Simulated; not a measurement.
# Co2TaGa, r2SCAN: a self-consistent calculation at fixed positions

Program: an electronic-structure code (development build), plane waves with its own PAW datasets. The cell is strained, with displaced atoms. It was generated, and needn't be a real material.

## Input

Lengths are in Å, energies in eV and positions fractional. Keys for the starting density, mixing and convergence are left out.

```yaml
crystal:
  lattice:
    - [0.010769, 3.026585, 3.000293]
    - [3.03796, 0.017385, 2.993678]
    - [3.048051, 3.03006, 0.007294]
  atoms:
    - { symbol: Co, position: [0.249711, 0.247565, 0.248978] }
    - { symbol: Co, position: [0.730547, 0.762042, 0.757413] }
    - { symbol: Ta, position: [0.487973, 0.498977, 0.511283] }
    - { symbol: Ga, position: [0.997707, 0.99617, 0.999914] }
kpoints:
  mp_grid: { grid: [5, 5, 5], shift: [0.5, 0.0, 0.0] }
magnetization:
  spin_polarized: false
scf:
  occupations: { method: fermi_dirac }
  lower_state_search: "off"
hamiltonian:
  pseudopotentials: { kind: paw }
  xc: r2scan
basis:
  ecutwfc: 500
```

## Result

- Free energy: -23998.3610 eV per cell, -5999.5903 eV per atom (its zero depends on the PAW datasets)
- Energy extrapolated to zero smearing: -23998.2852 eV per cell
- Valence electrons: 60
- k-points at the start of the run: 63
- Spin: not polarised

Electrons near each atom are the smooth valence density's integral over a sphere (radii in Å: Co 1.39, Ta 1.40, Ga 1.40). The spheres may overlap, only waves up to 11 Å⁻¹ are summed, and the values aren't ionic charges.

| Atom | Electrons |
|---|---|
| Co 1 | 16.97 |
| Co 2 | 16.97 |
| Ta 3 | 11.27 |
| Ga 4 | 12.39 |

Long-wave Fourier components of the smooth valence density, as the integral over the cell of the density times exp(-iG·r), in electrons:

| h k l | d, Å | Re | Im |
|---|---|---|---|
| 1 1 1 | 3.497 | 1.82 | 0.29 |
| 0 0 1 | 3.486 | 2.91 | 0.54 |
| 1 0 0 | 3.481 | 0.55 | -0.54 |
| 0 1 0 | 3.470 | 3.41 | 0.15 |
| 0 1 1 | 3.038 | -9.62 | 1.08 |
| 1 0 1 | 3.020 | -9.66 | -0.91 |
| 1 1 0 | 2.993 | -9.72 | 0.09 |
| 1 1 2 | 2.149 | 31.5 | -0.11 |
| 1 -1 0 | 2.134 | 31.1 | 2.05 |
| 1 2 1 | 2.132 | 31.2 | 0.15 |
| 1 0 -1 | 2.132 | 31.1 | 2.31 |
| 2 1 1 | 2.131 | 31.2 | 2.21 |
| 0 1 -1 | 2.121 | 31.1 | 0.26 |
| 1 2 2 | 1.833 | 5.13 | 0.51 |

This state isn't known to be the ground state. Spin polarisation was switched off, and a magnetic state may lie much lower.
